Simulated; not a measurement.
# Al8N8, PBE: a self-consistent calculation at fixed positions

Program: an electronic-structure code (development build), plane waves with its own PAW datasets. The cell is disordered. It was generated, and needn't be a real material.

## Input

Lengths are in Å, energies in eV and positions fractional. Keys for the starting density, mixing and convergence are left out.

```yaml
crystal:
  lattice:
    - [5.261623, 1.293261, -0.51553]
    - [-0.948744, 6.129221, 0.067246]
    - [-0.29964, 0.58757, 5.014202]
  atoms:
    - { symbol: Al, position: [0.26635, 0.567213, 0.32365] }
    - { symbol: Al, position: [0.017276, 0.657993, 0.710919] }
    - { symbol: Al, position: [0.782196, 0.340909, 0.806885] }
    - { symbol: Al, position: [0.481728, 0.083417, 0.673811] }
    - { symbol: Al, position: [0.49211, 0.683062, 0.725966] }
    - { symbol: Al, position: [0.330754, 0.357314, 0.945649] }
    - { symbol: Al, position: [0.549221, 0.869785, 0.274742] }
    - { symbol: Al, position: [0.145955, 0.104686, 0.262709] }
    - { symbol: "N", position: [0.958863, 0.815446, 0.30759] }
    - { symbol: "N", position: [0.591116, 0.221069, 0.297363] }
    - { symbol: "N", position: [0.921744, 0.459683, 0.171145] }
    - { symbol: "N", position: [0.100651, 0.994509, 0.67341] }
    - { symbol: "N", position: [0.246579, 0.820197, 0.981133] }
    - { symbol: "N", position: [0.663257, 0.494575, 0.360816] }
    - { symbol: "N", position: [0.792624, 0.73582, 0.013736] }
    - { symbol: "N", position: [0.806191, 0.025313, 0.040248] }
kpoints:
  mp_grid: { grid: [4, 3, 4], shift: [0.5, 0.5, 0.0] }
magnetization:
  spin_polarized: false
scf:
  occupations: { method: fermi_dirac }
  lower_state_search: "off"
hamiltonian:
  pseudopotentials: { kind: paw }
  xc: pbe
basis:
  ecutwfc: 420
```

## Result

- Free energy: -7353.9278 eV per cell, -459.6205 eV per atom (its zero depends on the PAW datasets)
- Energy extrapolated to zero smearing: -7353.8327 eV per cell
- Valence electrons: 64
- k-points at the start of the run: 24
- Spin: not polarised

Electrons near each atom are the smooth valence density's integral over a sphere (radii in Å: Al 1.40, N 1.02). The spheres may overlap, only waves up to 11 Å⁻¹ are summed, and the values aren't ionic charges.

| Atom | Electrons |
|---|---|
| Al 1 | 2.65 |
| Al 2 | 2.66 |
| Al 3 | 2.45 |
| Al 4 | 2.53 |
| Al 5 | 2.78 |
| Al 6 | 2.62 |
| Al 7 | 2.69 |
| Al 8 | 2.42 |
| N 9 | 4.80 |
| N 10 | 4.65 |
| N 11 | 4.69 |
| N 12 | 4.64 |
| N 13 | 4.78 |
| N 14 | 4.65 |
| N 15 | 4.78 |
| N 16 | 4.74 |

Long-wave Fourier components of the smooth valence density, as its integral over the cell times exp(-iG·r), in electrons:

| h k l | d, Å | Re | Im |
|---|---|---|---|
| 0 1 0 | 6.113 | 2.83 | 6.76 |
| 1 0 0 | 5.372 | 5.31 | 7.62 |
| 0 0 1 | 4.964 | 6.82 | -10.1 |
| 1 1 0 | 4.261 | 5.36 | 2.00 |
| 0 1 1 | 4.165 | 0.88 | 9.65 |
| 1 0 -1 | 3.923 | -5.34 | 2.30 |
| 1 -1 0 | 3.841 | 0.94 | -10.8 |
| 0 1 -1 | 3.603 | 3.58 | -0.63 |
| 1 0 1 | 3.420 | 12.1 | 2.19 |
| 1 -1 -1 | 3.363 | 1.38 | 2.25 |
| 1 1 -1 | 3.243 | -7.03 | -0.20 |
| 1 1 1 | 3.224 | 1.53 | 3.73 |
| 0 2 0 | 3.056 | 1.77 | 3.52 |
| 0 2 1 | 2.792 | -1.03 | 3.25 |

This state isn't known to be the ground state.
